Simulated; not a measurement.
# Ga3LaPd2, a composed functional: a self-consistent calculation at fixed positions

Program: an electronic-structure code (development build), plane waves with its own PAW datasets. The cell is strained, with displaced atoms. It was generated, and needn't be a real material.

## Input

Lengths are in Å, energies in eV and positions fractional. Keys for the starting density, mixing and convergence are left out.

```yaml
crystal:
  lattice:
    - [5.473102, 0.008068, -0.022647]
    - [-2.729564, 4.739623, 0.021293]
    - [-0.017788, 0.009042, 4.321678]
  atoms:
    - { symbol: Ga, position: [0.46702, 0.995625, 0.48766] }
    - { symbol: Ga, position: [0.495857, 0.493716, 0.511044] }
    - { symbol: Ga, position: [0.006478, 0.514519, 0.507117] }
    - { symbol: La, position: [0.009713, 0.038665, 0.010925] }
    - { symbol: Pd, position: [0.306801, 0.648718, 0.000661] }
    - { symbol: Pd, position: [0.671759, 0.338044, 0.002364] }
kpoints:
  mp_grid: { grid: [2, 2, 3], shift: [0, 0, 0] }
magnetization:
  spin_polarized: false
scf:
  occupations: { method: methfessel_paxton, width: 0.0817 }
hamiltonian:
  pseudopotentials: { kind: paw }
  xc:
    exchange: hjs_pbesol
    correlation: pbesol
    exx: { coeff: 0.167, omega: 0.227 }
basis:
  ecutwfc: 420
```

## Result

The hybrid ran on the mesh above. Its free energy and density were then corrected to a 4×4×4 mesh, by adding the change that a PBEsol run showed between the two meshes.

- Free energy: -31279.0056 eV per cell, -5213.1676 eV per atom (its zero depends on the PAW datasets)
- Valence electrons: 86
- k-points at the start of the run: 8
- Spin: not polarised

Electrons near each atom are the smooth valence density's integral over a sphere (radii in Å: Ga 1.40, La 1.40, Pd 1.40). The spheres may overlap, only waves up to 11 Å⁻¹ are summed, and the values aren't ionic charges.

| Atom | Electrons |
|---|---|
| Ga 1 | 12.12 |
| Ga 2 | 12.12 |
| Ga 3 | 12.19 |
| La 4 | 8.16 |
| Pd 5 | 17.48 |
| Pd 6 | 17.45 |

Long-wave Fourier components of the smooth valence density, as its integral over the cell times exp(-iG·r), in electrons:

| h k l | d, Å | Re | Im |
|---|---|---|---|
| 1 0 0 | 4.747 | -16.1 | -4.28 |
| 0 1 0 | 4.744 | -21.0 | -1.53 |
| 1 -1 0 | 4.735 | -19.7 | -1.82 |
| 0 0 1 | 4.322 | 3.45 | -0.33 |
| 1 -1 -1 | 3.207 | 0.83 | 1.99 |
| 1 0 -1 | 3.204 | 3.46 | 1.33 |
| 0 1 1 | 3.201 | -0.34 | -4.35 |
| 0 1 -1 | 3.188 | 0.01 | -0.41 |
| 1 0 1 | 3.188 | 3.40 | 1.90 |
| 1 -1 1 | 3.177 | 0.48 | 3.50 |
| 1 1 0 | 2.742 | 15.9 | 1.03 |
| 2 -1 0 | 2.736 | 15.3 | 5.45 |
| 1 -2 0 | 2.735 | 15.9 | 1.36 |
| 2 0 0 | 2.373 | 13.0 | 0.96 |

This state isn't known to be the ground state.
